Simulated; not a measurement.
# Ni8Tm2B2, PBE: a self-consistent calculation at fixed positions

Program: an electronic-structure code (development build), plane waves with its own PAW datasets. The cell is disordered. It was generated, and needn't be a real material.

## Input

Lengths are in Å, energies in eV and positions fractional. Keys for the starting density, mixing and convergence are left out.

```yaml
crystal:
  lattice:
    - [5.306778, -0.60528, 0.448784]
    - [0.239819, 5.167576, 0.099089]
    - [0.724549, -1.144146, 5.793936]
  atoms:
    - { symbol: Ni, position: [0.42698, 0.770472, 0.364964] }
    - { symbol: Ni, position: [0.659437, 0.117893, 0.225368] }
    - { symbol: Tm, position: [0.156044, 0.046969, 0.156486] }
    - { symbol: Ni, position: [0.812714, 0.677923, 0.564463] }
    - { symbol: Ni, position: [0.114171, 0.990444, 0.64461] }
    - { symbol: Ni, position: [0.642581, 0.204986, 0.663712] }
    - { symbol: Ni, position: [0.901966, 0.300891, 0.925427] }
    - { symbol: Ni, position: [0.743373, 0.709695, 0.023306] }
    - { symbol: Ni, position: [0.0963, 0.553742, 0.221121] }
    - { symbol: B, position: [0.35268, 0.243828, 0.466962] }
    - { symbol: B, position: [0.483655, 0.395799, 0.111374] }
    - { symbol: Tm, position: [0.315344, 0.596959, 0.776983] }
kpoints:
  mp_grid: { grid: [4, 4, 3], shift: [0.0, 0.0, 0.0] }
magnetization:
  spin_polarized: false
scf:
  occupations: { method: fermi_dirac }
  lower_state_search: "off"
hamiltonian:
  pseudopotentials: { kind: paw }
  xc: pbe
basis:
  ecutwfc: 420
```

## Result

- Free energy: -72849.0349 eV per cell, -6070.7529 eV per atom (its zero depends on the PAW datasets)
- Energy extrapolated to zero smearing: -72848.5045 eV per cell
- Valence electrons: 196
- k-points at the start of the run: 26
- Spin: not polarised

Electrons near each atom are the smooth valence density's integral over a sphere (radii in Å: Ni 1.38, Tm 1.40, B 1.15). The spheres may overlap, only waves up to 11 Å⁻¹ are summed, and the values aren't ionic charges.

| Atom | Electrons |
|---|---|
| Ni 1 | 17.97 |
| Ni 2 | 18.19 |
| Tm 3 | 21.24 |
| Ni 4 | 17.52 |
| Ni 5 | 17.95 |
| Ni 6 | 17.54 |
| Ni 7 | 18.04 |
| Ni 8 | 17.86 |
| Ni 9 | 17.96 |
| B 10 | 2.86 |
| B 11 | 2.75 |
| Tm 12 | 21.21 |

Long-wave Fourier components of the smooth valence density, as its integral over the cell times exp(-iG·r), in electrons:

| h k l | d, Å | Re | Im |
|---|---|---|---|
| 0 0 1 | 5.727 | 5.95 | -5.16 |
| 1 0 0 | 5.222 | 10.4 | 3.16 |
| 0 1 0 | 5.099 | 4.13 | 12.6 |
| 1 0 1 | 4.356 | 10.2 | 6.02 |
| 0 1 -1 | 4.146 | -15.3 | 0.54 |
| 1 -1 0 | 3.702 | -14.6 | 2.61 |
| 1 1 0 | 3.596 | 13.8 | -8.98 |
| 1 -1 1 | 3.576 | 5.55 | 25.9 |
| 0 1 1 | 3.541 | -3.84 | -28.6 |
| 1 0 -1 | 3.500 | 23.1 | 3.99 |
| 1 1 1 | 3.099 | -7.92 | 15.2 |
| 1 1 -1 | 2.995 | -2.00 | -34.6 |
| 0 0 2 | 2.863 | -25.4 | -32.9 |
| 1 -1 -1 | 2.787 | -1.12 | 2.20 |

This state isn't known to be the ground state.
